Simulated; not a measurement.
# Ag2Se4In2, PBE: a self-consistent calculation at fixed positions

Program: an electronic-structure code (development build), plane waves with its own PAW datasets. The cell is strained, with displaced atoms. It was generated, and needn't be a real material.

## Input

Lengths are in Å, energies in eV and positions fractional. Keys for the starting density, mixing and convergence are left out.

```yaml
crystal:
  lattice:
    - [0.047167, 5.967359, -0.16001]
    - [6.007621, 0.047167, 0.048996]
    - [2.980388, 3.160774, -5.942054]
  atoms:
    - { symbol: Ag, position: [0.989476, 0.999499, 0.998912] }
    - { symbol: Ag, position: [0.73395, 0.234397, 0.514717] }
    - { symbol: Se, position: [0.343223, 0.376991, 0.77085] }
    - { symbol: Se, position: [0.603423, 0.114559, 0.265759] }
    - { symbol: Se, position: [0.862174, 0.85041, 0.76984] }
    - { symbol: Se, position: [0.129353, 0.643216, 0.241605] }
    - { symbol: In, position: [0.470846, 0.480321, 0.023904] }
    - { symbol: In, position: [0.265252, 0.776792, 0.47925] }
kpoints:
  mp_grid: { grid: [4, 4, 3], shift: [0.0, 0.0, 0.5] }
magnetization:
  spin_polarized: false
scf:
  occupations: { method: fermi_dirac }
  lower_state_search: "off"
hamiltonian:
  pseudopotentials: { kind: paw }
  xc: pbe
basis:
  ecutwfc: 420
```

## Result

- Free energy: -48255.5530 eV per cell, -6031.9441 eV per atom (its zero depends on the PAW datasets)
- Energy extrapolated to zero smearing: -48255.5526 eV per cell
- Valence electrons: 128
- k-points at the start of the run: 26
- Spin: not polarised

Electrons near each atom are the smooth valence density's integral over a sphere (radii in Å: Ag 1.40, Se 1.40, In 1.40). The spheres may overlap, only waves up to 11 Å⁻¹ are summed, and the values aren't ionic charges.

| Atom | Electrons |
|---|---|
| Ag 1 | 18.19 |
| Ag 2 | 18.04 |
| Se 3 | 15.12 |
| Se 4 | 15.28 |
| Se 5 | 15.12 |
| Se 6 | 15.16 |
| In 7 | 11.60 |
| In 8 | 11.64 |

Long-wave Fourier components of the smooth valence density, as the integral over the cell of the density times exp(-iG·r), in electrons:

| h k l | d, Å | Re | Im |
|---|---|---|---|
| 0 0 1 | 5.880 | 3.02 | -1.43 |
| 1 0 1 | 5.434 | 6.68 | -3.90 |
| 0 1 0 | 5.386 | 9.47 | -4.01 |
| 0 1 1 | 5.313 | 3.95 | 4.53 |
| 1 0 0 | 5.206 | 3.26 | 2.42 |
| 1 1 1 | 4.266 | -0.03 | 0.30 |
| 1 -1 0 | 4.197 | -0.31 | 0.53 |
| 1 -1 1 | 3.498 | 44.6 | 48.0 |
| 1 1 2 | 3.497 | 43.3 | -46.3 |
| 1 1 0 | 3.411 | 37.5 | 50.2 |
| 1 0 2 | 3.358 | 6.06 | 7.36 |
| 1 -1 -1 | 3.339 | 50.0 | -42.3 |
| 0 1 -1 | 3.308 | -0.90 | 7.57 |
| 0 1 2 | 3.258 | 5.84 | -4.53 |

This state isn't known to be the ground state.
